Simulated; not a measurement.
# Mo3K2, PBE: a self-consistent calculation at fixed positions

Program: an electronic-structure code (development build), plane waves with its own PAW datasets. The cell is a known structure type with other elements put in, at an estimated volume. It was generated, and needn't be a real material.

## Input

Lengths are in Å, energies in eV and positions fractional. Keys for the starting density, mixing and convergence are left out.

```yaml
crystal:
  lattice:
    - [0.0, 5.45867696, 0.0]
    - [4.79876062, 0.0, 0.0]
    - [2.39938081, 2.72933848, -4.92377438]
  atoms:
    - { symbol: Mo, position: [0.0, 0.0, 0.0], spin: 2, spin_axis: [1.0, 0.0, 0.0] }
    - { symbol: Mo, position: [0.2536, 0.5, 0.0], spin: 2, spin_axis: [-0.5, 0.86602, 0.0] }
    - { symbol: Mo, position: [0.7464, 0.5, 0.0], spin: 2, spin_axis: [-0.49999, -0.86603, 0.0] }
    - { symbol: K, position: [0.697, 0.197, 0.606] }
    - { symbol: K, position: [0.303, 0.803, 0.394] }
kpoints:
  mp_grid: { grid: [4, 4, 4], shift: [0.0, 0.0, 0.0] }
magnetization:
  noncollinear: true
  spin_orbit: false
scf:
  occupations: { method: fermi_dirac }
hamiltonian:
  pseudopotentials: { kind: paw }
  xc: pbe
basis:
  ecutwfc: 420
```

## Result

- Free energy: -17935.1835 eV per cell, -3587.0367 eV per atom (its zero depends on the PAW datasets)
- Energy extrapolated to zero smearing: -17935.0965 eV per cell
- Valence electrons: 60
- k-points at the start of the run: 64 (the crystal's symmetry wasn't imposed)
- Spin: spinor wavefunctions
- Total spin moment of the cell: about (-1.4, 0.0, 0.0) μB

Electrons near each atom are the smooth valence density's integral over a sphere (radii in Å: Mo 1.40, K 1.40). The spheres may overlap, only waves up to 11 Å⁻¹ are summed, and the values aren't ionic charges. The spin moments are the program's own, under a smooth weight round each atom that overlaps its neighbours', so an atom can show some of a neighbour's spin and they needn't add up to the total.

| Atom | Electrons | Spin moment (x, y, z), μB |
|---|---|---|
| Mo 1 | 12.47 | 1.26, 0.00, 0.00 |
| Mo 2 | 12.55 | -1.04, 0.01, 0.00 |
| Mo 3 | 12.55 | -1.04, -0.01, 0.00 |
| K 4 | 7.96 | -0.03, 0.00, 0.00 |
| K 5 | 7.96 | -0.03, 0.00, 0.00 |

Long-wave Fourier components of the smooth valence density, as its integral over the cell times exp(-iG·r), in electrons:

| h k l | d, Å | Re | Im |
|---|---|---|---|
| 0 0 1 | 4.924 | 22.2 | 0.00 |
| 1 0 0 | 4.774 | 5.90 | 0.00 |
| 1 0 1 | 4.774 | 5.90 | 0.00 |
| 0 1 1 | 4.314 | -6.06 | 0.00 |
| 0 1 0 | 4.314 | -6.06 | 0.00 |
| 1 1 1 | 3.604 | -2.27 | 0.00 |
| 1 -1 0 | 3.604 | -2.27 | 0.00 |
| 1 1 2 | 2.908 | 15.4 | 0.00 |
| 1 -1 -1 | 2.908 | 15.4 | 0.00 |
| 1 1 0 | 2.908 | 15.4 | 0.00 |
| 1 -1 1 | 2.908 | 15.4 | 0.00 |
| 1 0 2 | 2.813 | 14.9 | 0.00 |
| 1 0 -1 | 2.813 | 14.9 | 0.00 |
| 2 0 1 | 2.729 | 2.50 | 0.00 |

This state isn't known to be the ground state.
